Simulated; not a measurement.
# PbS, BLYP: a self-consistent calculation at fixed positions

Program: an electronic-structure code (development build), plane waves with its own PAW datasets. The cell is a slab in vacuum. It was generated, and needn't be a real material.

## Input

Lengths are in Å, energies in eV and positions fractional. Keys for the starting density, mixing and convergence are left out.

```yaml
crystal:
  lattice:
    - [4.183983, 0.0, 0.0]
    - [2.065532, 3.591045, 0.0]
    - [0.0, 0.0, 14.131865]
  atoms:
    - { symbol: Pb, position: [0.069057, 0.082109, 0.076004] }
    - { symbol: S, position: [0.730899, 0.760485, 0.182074] }
kpoints:
  mp_grid: { grid: [5, 5, 1], shift: [0.0, 0.5, 0.0] }
magnetization:
  spin_polarized: false
scf:
  occupations: { method: fermi_dirac }
  lower_state_search: "off"
hamiltonian:
  pseudopotentials: { kind: paw }
  xc: blyp
basis:
  ecutwfc: 420
```

## Result

- Free energy: -12842.1282 eV per cell, -6421.0641 eV per atom (its zero depends on the PAW datasets)
- Energy extrapolated to zero smearing: -12842.1282 eV per cell
- Valence electrons: 20
- k-points at the start of the run: 13
- Spin: not polarised

Electrons near each atom are the smooth valence density's integral over a sphere (radii in Å: Pb 1.40, S 1.32). The spheres may overlap, only waves up to 11 Å⁻¹ are summed, and the values aren't ionic charges.

| Atom | Electrons |
|---|---|
| Pb 1 | 11.88 |
| S 2 | 5.11 |

Long-wave Fourier components of the smooth valence density, as its integral over the cell times exp(-iG·r), in electrons:

| h k l | d, Å | Re | Im |
|---|---|---|---|
| 0 0 1 | 14.132 | 14.3 | -11.5 |
| 0 0 2 | 7.066 | 3.54 | -13.8 |
| 0 0 3 | 4.711 | -2.67 | -9.11 |
| 1 0 0 | 3.627 | 7.63 | -0.26 |
| 1 1 0 | 3.604 | 1.66 | -7.37 |
| 0 1 0 | 3.591 | 7.88 | -0.90 |
| 0 0 4 | 3.533 | -3.33 | -4.94 |
| 1 0 1 | 3.513 | 8.17 | -5.02 |
| 1 0 -1 | 3.513 | 5.46 | 1.39 |
| 1 1 1 | 3.492 | -0.30 | -5.58 |
| 1 1 -1 | 3.492 | 6.38 | -7.04 |
| 0 1 1 | 3.480 | 7.80 | -5.96 |
| 0 1 -1 | 3.480 | 5.68 | 1.22 |
| 1 0 2 | 3.227 | 4.02 | -9.48 |

This state isn't known to be the ground state.
